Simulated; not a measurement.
# Ho3Al9, PBE: a self-consistent calculation at fixed positions

Program: an electronic-structure code (development build), plane waves with its own PAW datasets. The cell is strained, with displaced atoms. It was generated, and needn't be a real material.

## Input

Lengths are in Å, energies in eV and positions fractional. Keys for the starting density, mixing and convergence are left out.

```yaml
crystal:
  lattice:
    - [6.156402, 0.015345, 0.03803]
    - [-3.064912, 5.202719, -0.068052]
    - [0.034524, -3.538187, 6.950495]
  atoms:
    - { symbol: Ho, position: [0.041934, 0.009882, 0.027693] }
    - { symbol: Al, position: [0.501261, 0.040484, 0.006799] }
    - { symbol: Al, position: [0.993691, 0.483119, 0.02754] }
    - { symbol: Al, position: [0.505288, 0.524954, 0.010666] }
    - { symbol: Ho, position: [0.221029, 0.470377, 0.658476] }
    - { symbol: Ho, position: [0.822742, 0.623513, 0.383846] }
    - { symbol: Al, position: [0.285268, 0.663185, 0.385159] }
    - { symbol: Al, position: [0.749533, 0.0545, 0.313832] }
    - { symbol: Al, position: [0.353769, 0.065903, 0.314782] }
    - { symbol: Al, position: [0.286406, 0.955062, 0.631129] }
    - { symbol: Al, position: [0.682434, 0.385372, 0.674463] }
    - { symbol: Al, position: [0.782677, 0.07482, 0.718255] }
kpoints:
  mp_grid: { grid: [4, 4, 3], shift: [0.0, 0.5, 0.5] }
magnetization:
  spin_polarized: false
scf:
  occupations: { method: fermi_dirac }
  lower_state_search: "off"
hamiltonian:
  pseudopotentials: { kind: paw }
  xc: pbe
basis:
  ecutwfc: 420
```

## Result

- Free energy: -38788.4586 eV per cell, -3232.3715 eV per atom (its zero depends on the PAW datasets)
- Energy extrapolated to zero smearing: -38787.4708 eV per cell
- Valence electrons: 90
- k-points at the start of the run: 24
- Spin: not polarised

Electrons near each atom are the smooth valence density's integral over a sphere (radii in Å: Ho 1.40, Al 1.40). The spheres may overlap, only waves up to 11 Å⁻¹ are summed, and the values aren't ionic charges.

| Atom | Electrons |
|---|---|
| Ho 1 | 19.13 |
| Al 2 | 2.22 |
| Al 3 | 2.23 |
| Al 4 | 2.04 |
| Ho 5 | 19.13 |
| Ho 6 | 19.16 |
| Al 7 | 2.55 |
| Al 8 | 2.23 |
| Al 9 | 2.40 |
| Al 10 | 2.65 |
| Al 11 | 2.34 |
| Al 12 | 2.34 |

Long-wave Fourier components of the smooth valence density, as its integral over the cell times exp(-iG·r), in electrons:

| h k l | d, Å | Re | Im |
|---|---|---|---|
| 0 0 1 | 6.917 | -5.61 | -0.41 |
| 1 0 0 | 5.148 | 24.1 | -5.78 |
| 1 -1 0 | 5.099 | 17.0 | -3.14 |
| 0 1 -1 | 5.075 | 20.9 | 0.52 |
| 1 -1 1 | 4.750 | -11.3 | -6.15 |
| 1 0 -1 | 4.726 | -12.8 | -0.60 |
| 0 1 0 | 4.621 | -9.64 | 6.31 |
| 1 0 1 | 3.714 | 27.5 | -9.62 |
| 0 1 -2 | 3.711 | 31.1 | 4.64 |
| 1 -1 -1 | 3.666 | 33.8 | 5.33 |
| 0 0 2 | 3.458 | 9.64 | -4.21 |
| 1 -1 2 | 3.297 | 37.9 | -10.7 |
| 1 0 -2 | 3.268 | 38.5 | 3.43 |
| 0 1 1 | 3.217 | 37.1 | -14.8 |

This state isn't known to be the ground state.
